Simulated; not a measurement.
# Cu2F4, BLYP +U with spin-orbit coupling: a self-consistent calculation at fixed positions

Program: an electronic-structure code (development build), plane waves with its own PAW datasets. The cell matches entry 9009094 of the Crystallography Open Database, at 0.980 times its volume per atom.

## Input

Lengths are in Å, energies in eV and positions fractional. Keys for the starting density, mixing and convergence are left out.

```yaml
crystal:
  lattice:
    - [4.558638, 0.0, 0.0]
    - [0.0, 4.50898, 0.0]
    - [-0.382985, 0.0, 3.274999]
  atoms:
    - { symbol: Cu, position: [0.0, 0.0, 0.0], spin: 1, spin_axis: [-0.11615, 0.0, 0.99323] }
    - { symbol: Cu, position: [0.5, 0.5, 0.5], spin: 1, spin_axis: [-0.11615, 0.0, 0.99323] }
    - { symbol: F, position: [0.3, 0.3, 0.044] }
    - { symbol: F, position: [0.2, 0.8, 0.456] }
    - { symbol: F, position: [0.7, 0.7, 0.956] }
    - { symbol: F, position: [0.8, 0.2, 0.544] }
kpoints:
  mp_grid: { grid: [4, 4, 6], shift: [0.5, 0.0, 0.0] }
magnetization:
  noncollinear: true
  spin_orbit: true
scf:
  occupations: { method: methfessel_paxton, width: 0.0349 }
hamiltonian:
  pseudopotentials: { kind: paw_fr }
  xc: blyp
  hubbard:
    projectors: all-electron-ortho-atomic
    sites: [{ species: Cu, l: d, u_eff: 3.39 }]
basis:
  ecutwfc: 420
```

## Result

- Free energy: -16509.7970 eV per cell, -2751.6328 eV per atom (its zero depends on the PAW datasets)
- Energy extrapolated to zero smearing: -16509.7970 eV per cell
- Valence electrons: 66
- k-points at the start of the run: 36
- Spin: spinor wavefunctions
- Total spin moment of the cell: about (0.0, 0.0, -0.1) μB

Electrons near each atom are the smooth valence density's integral over a sphere (radii in Å: Cu 1.40, F 0.96). The spheres may overlap, only waves up to 11 Å⁻¹ are summed, and the values aren't ionic charges. The spin moments are the program's own, under a smooth weight round each atom that overlaps its neighbours', so an atom can show some of a neighbour's spin and they needn't add up to the total.

| Atom | Electrons | Spin moment (x, y, z), μB |
|---|---|---|
| Cu 1 | 18.95 | 0.00, 0.72, -0.05 |
| Cu 2 | 18.95 | 0.00, -0.72, -0.05 |
| F 3 | 6.74 | 0.00, 0.00, -0.01 |
| F 4 | 6.74 | 0.00, 0.00, -0.01 |
| F 5 | 6.74 | 0.00, 0.00, -0.01 |
| F 6 | 6.74 | 0.00, 0.00, -0.01 |

Eigenvalues of the Hubbard occupation matrices (spin and orbital together):

- Cu 1 3d: 0.27 0.99 0.99 0.99 0.99 1.00 1.00 1.00 1.00 1.00
- Cu 2 3d: 0.27 0.99 0.99 0.99 0.99 1.00 1.00 1.00 1.00 1.00

Long-wave Fourier components of the smooth valence density, as its integral over the cell times exp(-iG·r), in electrons:

| h k l | d, Å | Re | Im |
|---|---|---|---|
| 1 1 0 | 3.195 | 31.6 | 0.00 |
| 1 -1 0 | 3.195 | 31.6 | 0.00 |
| 1 0 -1 | 2.813 | 27.1 | 0.00 |
| 0 1 1 | 2.650 | 21.1 | 0.00 |
| 0 1 -1 | 2.650 | 21.1 | 0.00 |
| 1 0 1 | 2.518 | 15.6 | 0.00 |
| 1 1 -1 | 2.387 | -17.8 | 0.00 |
| 1 -1 -1 | 2.387 | 17.8 | 0.00 |
| 2 0 0 | 2.264 | 10.3 | 0.00 |
| 0 2 0 | 2.255 | 10.3 | 0.00 |
| 1 1 1 | 2.199 | -13.9 | 0.00 |
| 1 -1 1 | 2.199 | 13.9 | 0.00 |
| 2 1 0 | 2.023 | 9.12 | 0.00 |
| 2 -1 0 | 2.023 | -9.12 | 0.00 |

This state isn't known to be the ground state.
